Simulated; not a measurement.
# Mg2Si, r2SCAN: a self-consistent calculation at fixed positions

Program: an electronic-structure code (development build), plane waves with its own PAW datasets. The cell matches entry 1010412 of the Crystallography Open Database, at 1.002 times its volume per atom.

## Input

Lengths are in Å, energies in eV and positions fractional. Keys for the starting density, mixing and convergence are left out.

```yaml
crystal:
  lattice:
    - [0.0, 3.197212, 3.197212]
    - [3.197212, 0.0, 3.197212]
    - [3.197212, 3.197212, 0.0]
  atoms:
    - { symbol: Mg, position: [0.25, 0.25, 0.25] }
    - { symbol: Mg, position: [0.75, 0.75, 0.75] }
    - { symbol: Si, position: [0.0, 0.0, 0.0] }
kpoints:
  mp_grid: { grid: [5, 5, 5], shift: [0.0, 0.0, 0.0] }
magnetization:
  spin_polarized: false
scf:
  occupations: { method: fermi_dirac }
  lower_state_search: "off"
hamiltonian:
  pseudopotentials: { kind: paw }
  xc: r2scan
basis:
  ecutwfc: 500
```

## Result

- Free energy: -4492.4367 eV per cell, -1497.4789 eV per atom (its zero depends on the PAW datasets)
- Energy extrapolated to zero smearing: -4492.4352 eV per cell
- Valence electrons: 24
- k-points at the start of the run: 10
- Spin: not polarised

Electrons near each atom are the smooth valence density's integral over a sphere (radii in Å: Mg 1.40, Si 1.40). The spheres may overlap, only waves up to 11 Å⁻¹ are summed, and the values aren't ionic charges.

| Atom | Electrons |
|---|---|
| Mg 1 | 8.91 |
| Mg 2 | 8.91 |
| Si 3 | 3.36 |

Long-wave Fourier components of the smooth valence density, as its integral over the cell times exp(-iG·r), in electrons:

| h k l | d, Å | Re | Im |
|---|---|---|---|
| 0 0 1 | 3.692 | 1.87 | 0.00 |
| 0 1 0 | 3.692 | 1.87 | 0.00 |
| 1 0 0 | 3.692 | 1.87 | 0.00 |
| 1 1 1 | 3.692 | 1.87 | 0.00 |
| 0 1 1 | 3.197 | -13.2 | 0.00 |
| 1 0 1 | 3.197 | -13.2 | 0.00 |
| 1 1 0 | 3.197 | -13.2 | 0.00 |
| 0 1 -1 | 2.261 | 12.5 | 0.00 |
| 1 0 -1 | 2.261 | 12.5 | 0.00 |
| 1 1 2 | 2.261 | 12.5 | 0.00 |
| 1 2 1 | 2.261 | 12.5 | 0.00 |
| 1 -1 0 | 2.261 | 12.5 | 0.00 |
| 2 1 1 | 2.261 | 12.5 | 0.00 |
| 0 1 2 | 1.928 | -0.16 | 0.00 |

This state isn't known to be the ground state.
